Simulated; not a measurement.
# O9BaTa2Pb2, r2SCAN: a self-consistent calculation at fixed positions

Program: an electronic-structure code (development build), plane waves with its own PAW datasets. The cell is a known structure type with other elements put in, at an estimated volume. It was generated, and needn't be a real material.

## Input

Lengths are in Å, energies in eV and positions fractional. Keys for the starting density, mixing and convergence are left out.

```yaml
crystal:
  lattice:
    - [0.0, 3.880414, 0.0]
    - [3.880414, 0.0, 0.0]
    - [1.940207, 1.940207, -12.643143]
  atoms:
    - { symbol: O, position: [0.34032, 0.34032, 0.31936] }
    - { symbol: O, position: [0.65968, 0.65968, 0.68064] }
    - { symbol: Ba, position: [0.0, 0.0, 0.0] }
    - { symbol: Ta, position: [0.412, 0.412, 0.176] }
    - { symbol: Ta, position: [0.588, 0.588, 0.824] }
    - { symbol: O, position: [0.5, 0.5, 0.0] }
    - { symbol: O, position: [0.75, 0.25, 0.5] }
    - { symbol: O, position: [0.25, 0.75, 0.5] }
    - { symbol: O, position: [0.92127, 0.42127, 0.15746] }
    - { symbol: O, position: [0.42127, 0.92127, 0.15746] }
    - { symbol: O, position: [0.07873, 0.57873, 0.84254] }
    - { symbol: O, position: [0.57873, 0.07873, 0.84254] }
    - { symbol: Pb, position: [0.20187, 0.20187, 0.59626] }
    - { symbol: Pb, position: [0.79813, 0.79813, 0.40374] }
kpoints:
  mp_grid: { grid: [5, 5, 2], shift: [0.0, 0.0, 0.5] }
magnetization:
  spin_polarized: false
scf:
  occupations: { method: fermi_dirac, width: 0.0634 }
  lower_state_search: "off"
hamiltonian:
  pseudopotentials: { kind: paw }
  xc: r2scan
basis:
  ecutwfc: 500
```

## Result

- Free energy: -54821.4681 eV per cell, -3915.8191 eV per atom (its zero depends on the PAW datasets)
- Energy extrapolated to zero smearing: -54821.4293 eV per cell
- Valence electrons: 118
- k-points at the start of the run: 15
- Spin: not polarised

Electrons near each atom are the smooth valence density's integral over a sphere (radii in Å: O 0.95, Ba 1.40, Ta 1.40, Pb 1.40). The spheres may overlap, only waves up to 11 Å⁻¹ are summed, and the values aren't ionic charges.

| Atom | Electrons |
|---|---|
| O 1 | 5.72 |
| O 2 | 5.72 |
| Ba 3 | 7.48 |
| Ta 4 | 12.19 |
| Ta 5 | 12.19 |
| O 6 | 5.73 |
| O 7 | 5.64 |
| O 8 | 5.64 |
| O 9 | 5.86 |
| O 10 | 5.86 |
| O 11 | 5.86 |
| O 12 | 5.86 |
| Pb 13 | 11.86 |
| Pb 14 | 11.86 |

Long-wave Fourier components of the smooth valence density, as its integral over the cell times exp(-iG·r), in electrons:

| h k l | d, Å | Re | Im |
|---|---|---|---|
| 0 0 1 | 12.643 | 0.53 | 0.00 |
| 0 0 2 | 6.322 | 3.77 | 0.00 |
| 0 0 3 | 4.214 | -22.5 | 0.00 |
| 0 1 0 | 3.836 | -13.9 | 0.00 |
| 0 1 1 | 3.836 | -13.9 | 0.00 |
| 1 0 0 | 3.836 | -13.9 | 0.00 |
| 1 0 1 | 3.836 | -13.9 | 0.00 |
| 0 1 2 | 3.525 | -2.90 | 0.00 |
| 0 1 -1 | 3.525 | -2.90 | 0.00 |
| 1 0 2 | 3.525 | -2.90 | 0.00 |
| 1 0 -1 | 3.525 | -2.90 | 0.00 |
| 0 0 4 | 3.161 | -12.3 | 0.00 |
| 0 1 3 | 3.079 | 23.7 | 0.00 |
| 0 1 -2 | 3.079 | 23.7 | 0.00 |

This state isn't known to be the ground state.
